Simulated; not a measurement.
# IAg2FeO4, a composed functional: a self-consistent calculation at fixed positions

Program: an electronic-structure code (development build), plane waves with its own PAW datasets. The cell is a known structure type with other elements put in, then strained and with its atoms displaced. It was generated, and needn't be a real material.

## Input

Lengths are in Å, energies in eV and positions fractional. Keys for the starting density, mixing and convergence are left out.

```yaml
crystal:
  lattice:
    - [3.600317, 0.051839, 0.022403]
    - [0.051839, 3.673738, 0.038287]
    - [0.054945, 0.093903, 8.923229]
  atoms:
    - { symbol: I, position: [0.975627, 0.010437, 0.514406] }
    - { symbol: Ag, position: [0.497337, 0.524651, 0.738469] }
    - { symbol: Ag, position: [0.502356, 0.49701, 0.248899] }
    - { symbol: Fe, position: [0.986374, 0.972078, 0.993193] }
    - { symbol: O, position: [0.546622, 0.028712, 0.851679] }
    - { symbol: O, position: [0.967566, 0.48842, 0.833894] }
    - { symbol: O, position: [0.52626, 0.007587, 0.123808] }
    - { symbol: O, position: [0.008919, 0.521603, 0.138178] }
kpoints:
  mp_grid: { grid: [3, 3, 1], shift: [0, 0, 0] }
magnetization:
  spin_polarized: false
scf:
  occupations: { method: cold, width: 0.1046 }
hamiltonian:
  pseudopotentials: { kind: paw }
  xc:
    exchange: pbe
    correlation: pbe
    exx: { coeff: 0.114, omega: 0.259 }
basis:
  ecutwfc: 420
```

## Result

The hybrid ran on the mesh above. Its free energy and density were then corrected to a 5×5×2 mesh, by adding the change that a PBE run showed between the two meshes.

- Free energy: -29435.2354 eV per cell, -3679.4044 eV per atom (its zero depends on the PAW datasets)
- Valence electrons: 95
- k-points at the start of the run: 5
- Spin: not polarised

Electrons near each atom are the smooth valence density's integral over a sphere (radii in Å: I 1.40, Ag 1.40, Fe 1.40, O 0.95). The spheres may overlap, only waves up to 11 Å⁻¹ are summed, and the values aren't ionic charges.

| Atom | Electrons |
|---|---|
| I 1 | 15.02 |
| Ag 2 | 18.41 |
| Ag 3 | 18.20 |
| Fe 4 | 15.39 |
| O 5 | 5.53 |
| O 6 | 5.57 |
| O 7 | 5.52 |
| O 8 | 5.54 |

Long-wave Fourier components of the smooth valence density, as its integral over the cell times exp(-iG·r), in electrons:

| h k l | d, Å | Re | Im |
|---|---|---|---|
| 0 0 1 | 8.921 | 12.5 | 3.20 |
| 0 0 2 | 4.461 | -9.51 | -4.51 |
| 0 1 0 | 3.672 | -4.25 | 2.52 |
| 1 0 0 | 3.599 | -4.14 | 5.72 |
| 0 1 1 | 3.421 | 1.30 | 3.91 |
| 0 1 -1 | 3.371 | 3.45 | 0.57 |
| 1 0 1 | 3.352 | -0.10 | 2.62 |
| 1 0 -1 | 3.324 | 2.58 | -0.57 |
| 0 0 3 | 2.974 | -11.3 | 0.56 |
| 0 1 2 | 2.864 | 47.2 | 1.24 |
| 1 0 2 | 2.817 | 41.0 | 2.52 |
| 0 1 -2 | 2.807 | 43.8 | -1.38 |
| 1 0 -2 | 2.785 | 43.1 | 0.78 |
| 1 1 0 | 2.607 | 26.0 | 4.31 |

This state isn't known to be the ground state.
